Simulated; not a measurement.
# Cu4S6Sn2, a composed functional: a self-consistent calculation at fixed positions

Program: an electronic-structure code (development build), plane waves with its own PAW datasets. The cell is disordered. It was generated, and needn't be a real material.

## Input

Lengths are in Å, energies in eV and positions fractional. Keys for the starting density, mixing and convergence are left out.

```yaml
crystal:
  lattice:
    - [5.554798, -1.045019, 0.207163]
    - [1.1389, 7.723426, -1.201147]
    - [-0.074463, -0.295542, 5.826603]
  atoms:
    - { symbol: Cu, position: [0.111891, 0.895081, 0.98936] }
    - { symbol: Cu, position: [0.14845, 0.423131, 0.524061] }
    - { symbol: Cu, position: [0.04625, 0.323816, 0.019394] }
    - { symbol: Cu, position: [0.654278, 0.402619, 0.673748] }
    - { symbol: S, position: [0.626964, 0.821264, 0.296034] }
    - { symbol: S, position: [0.382434, 0.124773, 0.770239] }
    - { symbol: S, position: [0.912566, 0.105414, 0.389646] }
    - { symbol: S, position: [0.885319, 0.71727, 0.591159] }
    - { symbol: S, position: [0.387171, 0.729556, 0.628946] }
    - { symbol: S, position: [0.655188, 0.927635, 0.910961] }
    - { symbol: Sn, position: [0.582683, 0.469731, 0.192124] }
    - { symbol: Sn, position: [0.430853, 0.130601, 0.298549] }
kpoints:
  mp_grid: { grid: [3, 3, 3], shift: [0.5, 0.0, 0.0] }
magnetization:
  spin_polarized: false
scf:
  occupations: { method: fermi_dirac, width: 0.0609 }
  lower_state_search: "off"
hamiltonian:
  pseudopotentials: { kind: paw }
  xc: { exchange: r2scan, correlation: pbe }
basis:
  ecutwfc: 500
```

## Result

- Free energy: -44025.3111 eV per cell, -3668.7759 eV per atom (its zero depends on the PAW datasets)
- Energy extrapolated to zero smearing: -44025.2713 eV per cell
- Valence electrons: 140
- k-points at the start of the run: 14
- Spin: not polarised

Electrons near each atom are the smooth valence density's integral over a sphere (radii in Å: Cu 1.40, S 1.32, Sn 1.40). The spheres may overlap, only waves up to 11 Å⁻¹ are summed, and the values aren't ionic charges.

| Atom | Electrons |
|---|---|
| Cu 1 | 18.00 |
| Cu 2 | 18.07 |
| Cu 3 | 17.99 |
| Cu 4 | 18.04 |
| S 5 | 5.19 |
| S 6 | 5.17 |
| S 7 | 5.13 |
| S 8 | 5.06 |
| S 9 | 5.10 |
| S 10 | 5.17 |
| Sn 11 | 12.03 |
| Sn 12 | 12.09 |

Long-wave Fourier components of the smooth valence density, as its integral over the cell times exp(-iG·r), in electrons:

| h k l | d, Å | Re | Im |
|---|---|---|---|
| 0 1 0 | 7.728 | -15.2 | -25.1 |
| 0 0 1 | 5.711 | 2.35 | 0.86 |
| 1 0 0 | 5.649 | 4.59 | -8.40 |
| 0 1 -1 | 5.113 | 26.6 | 14.4 |
| 1 -1 0 | 4.647 | 4.52 | -9.56 |
| 1 1 0 | 4.479 | -1.52 | -10.7 |
| 0 1 1 | 4.205 | 18.8 | -4.40 |
| 1 0 1 | 4.067 | 13.7 | -0.59 |
| 1 0 -1 | 3.967 | 21.6 | -10.5 |
| 1 -1 1 | 3.884 | 11.4 | -15.0 |
| 0 2 0 | 3.864 | 11.4 | 46.4 |
| 1 1 -1 | 3.704 | 12.5 | -26.2 |
| 0 2 -1 | 3.551 | 9.23 | 18.4 |
| 1 -1 -1 | 3.377 | -1.92 | -1.68 |

This state isn't known to be the ground state.
